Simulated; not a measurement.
# Ag6Cs2Te, r2SCAN: a self-consistent calculation at fixed positions

Program: an electronic-structure code (development build), plane waves with its own PAW datasets. The cell is a known structure type with other elements put in, at an estimated volume. It was generated, and needn't be a real material.

## Input

Lengths are in Å, energies in eV and positions fractional. Keys for the starting density, mixing and convergence are left out.

```yaml
crystal:
  lattice:
    - [0.0, 5.043175, 5.043175]
    - [5.043175, 0.0, 5.043175]
    - [5.043175, 5.043175, 0.0]
  atoms:
    - { symbol: Ag, position: [0.75, 0.25, 0.25] }
    - { symbol: Ag, position: [0.25, 0.75, 0.25] }
    - { symbol: Ag, position: [0.25, 0.75, 0.75] }
    - { symbol: Ag, position: [0.75, 0.25, 0.75] }
    - { symbol: Ag, position: [0.25, 0.25, 0.75] }
    - { symbol: Ag, position: [0.75, 0.75, 0.25] }
    - { symbol: Cs, position: [0.25, 0.25, 0.25] }
    - { symbol: Cs, position: [0.75, 0.75, 0.75] }
    - { symbol: Te, position: [0.0, 0.0, 0.0] }
kpoints:
  mp_grid: { grid: [3, 3, 3], shift: [0.0, 0.0, 0.0] }
magnetization:
  spin_polarized: false
scf:
  occupations: { method: fermi_dirac }
  lower_state_search: "off"
hamiltonian:
  pseudopotentials: { kind: paw }
  xc: r2scan
basis:
  ecutwfc: 500
```

## Result

- Free energy: -63985.6975 eV per cell, -7109.5219 eV per atom (its zero depends on the PAW datasets)
- Energy extrapolated to zero smearing: -63985.6685 eV per cell
- Valence electrons: 148
- k-points at the start of the run: 4
- Spin: not polarised

Electrons near each atom are the smooth valence density's integral over a sphere (radii in Å: Ag 1.40, Cs 1.40, Te 1.40). The spheres may overlap, only waves up to 11 Å⁻¹ are summed, and the values aren't ionic charges.

| Atom | Electrons |
|---|---|
| Ag 1 | 18.06 |
| Ag 2 | 18.06 |
| Ag 3 | 18.06 |
| Ag 4 | 18.06 |
| Ag 5 | 18.06 |
| Ag 6 | 18.06 |
| Cs 7 | 6.71 |
| Cs 8 | 6.71 |
| Te 9 | 14.53 |

Long-wave Fourier components of the smooth valence density, as its integral over the cell times exp(-iG·r), in electrons:

| h k l | d, Å | Re | Im |
|---|---|---|---|
| 0 0 1 | 5.823 | 13.4 | 0.00 |
| 0 1 0 | 5.823 | 13.4 | 0.00 |
| 1 0 0 | 5.823 | 13.4 | 0.00 |
| 1 1 1 | 5.823 | 13.4 | 0.00 |
| 0 1 1 | 5.043 | 33.9 | 0.00 |
| 1 0 1 | 5.043 | 33.9 | 0.00 |
| 1 1 0 | 5.043 | 33.9 | 0.00 |
| 0 1 -1 | 3.566 | -9.46 | 0.00 |
| 1 0 -1 | 3.566 | -9.46 | 0.00 |
| 1 1 2 | 3.566 | -9.46 | 0.00 |
| 1 2 1 | 3.566 | -9.46 | 0.00 |
| 1 -1 0 | 3.566 | -9.46 | 0.00 |
| 2 1 1 | 3.566 | -9.46 | 0.00 |
| 0 1 2 | 3.041 | 9.43 | 0.00 |

This state isn't known to be the ground state.
